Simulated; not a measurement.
# SrMoMgO6, PBE: a self-consistent calculation at fixed positions

Program: an electronic-structure code (development build), plane waves with its own PAW datasets. The cell is a crystal's, with a point defect. It was generated, and needn't be a real material.

## Input

Lengths are in Å, energies in eV and positions fractional. Keys for the starting density, mixing and convergence are left out.

```yaml
crystal:
  lattice:
    - [-0.035518, 5.714842, -0.193554]
    - [5.641508, -0.035897, -0.050563]
    - [2.837024, 2.976514, -4.219529]
  atoms:
    - { symbol: Sr, position: [0.777252, 0.237839, 0.466986] }
    - { symbol: Mo, position: [0.979408, 0.989287, 0.017956] }
    - { symbol: Mg, position: [0.50175, 0.495112, 0.012177] }
    - { symbol: O, position: [0.287002, 0.239154, 0.504934] }
    - { symbol: O, position: [0.73834, 0.767763, 0.482867] }
    - { symbol: O, position: [0.175956, 0.250131, 0.007609] }
    - { symbol: O, position: [0.735652, 0.730088, 0.005637] }
    - { symbol: O, position: [0.265796, 0.813426, 0.958363] }
    - { symbol: O, position: [0.687964, 0.190137, 0.066184] }
kpoints:
  mp_grid: { grid: [4, 4, 5], shift: [0.5, 0.5, 0.5] }
magnetization:
  spin_polarized: false
scf:
  occupations: { method: fermi_dirac }
  lower_state_search: "off"
hamiltonian:
  pseudopotentials: { kind: paw }
  xc: pbe
basis:
  ecutwfc: 420
```

## Result

- Free energy: -13830.1051 eV per cell, -1536.6783 eV per atom (its zero depends on the PAW datasets)
- Energy extrapolated to zero smearing: -13829.9878 eV per cell
- Valence electrons: 70
- k-points at the start of the run: 40
- Spin: not polarised

Electrons near each atom are the smooth valence density's integral over a sphere (radii in Å: Sr 1.40, Mo 1.40, Mg 1.40, O 0.95). The spheres may overlap, only waves up to 11 Å⁻¹ are summed, and the values aren't ionic charges.

| Atom | Electrons |
|---|---|
| Sr 1 | 8.02 |
| Mo 2 | 13.56 |
| Mg 3 | 9.75 |
| O 4 | 5.51 |
| O 5 | 5.62 |
| O 6 | 5.71 |
| O 7 | 5.59 |
| O 8 | 5.62 |
| O 9 | 5.56 |

Long-wave Fourier components of the smooth valence density, as its integral over the cell times exp(-iG·r), in electrons:

| h k l | d, Å | Re | Im |
|---|---|---|---|
| 1 0 1 | 4.835 | 7.78 | -5.54 |
| 0 1 1 | 4.683 | -0.35 | 6.33 |
| 0 1 0 | 4.605 | 6.85 | -6.29 |
| 1 0 0 | 4.538 | 0.70 | 8.27 |
| 0 0 1 | 4.090 | 21.1 | -4.58 |
| 1 -1 0 | 4.038 | 21.0 | 1.73 |
| 1 1 1 | 3.984 | 21.3 | -3.53 |
| 1 1 2 | 2.943 | 10.3 | -2.00 |
| 1 -1 1 | 2.925 | 11.0 | -0.43 |
| 2 0 1 | 2.852 | 10.9 | -7.08 |
| 1 -1 -1 | 2.825 | 9.16 | 0.55 |
| 0 2 1 | 2.820 | 10.3 | 1.58 |
| 1 1 0 | 2.772 | 8.29 | -0.01 |
| 1 0 2 | 2.527 | 1.12 | 4.30 |

This state isn't known to be the ground state.
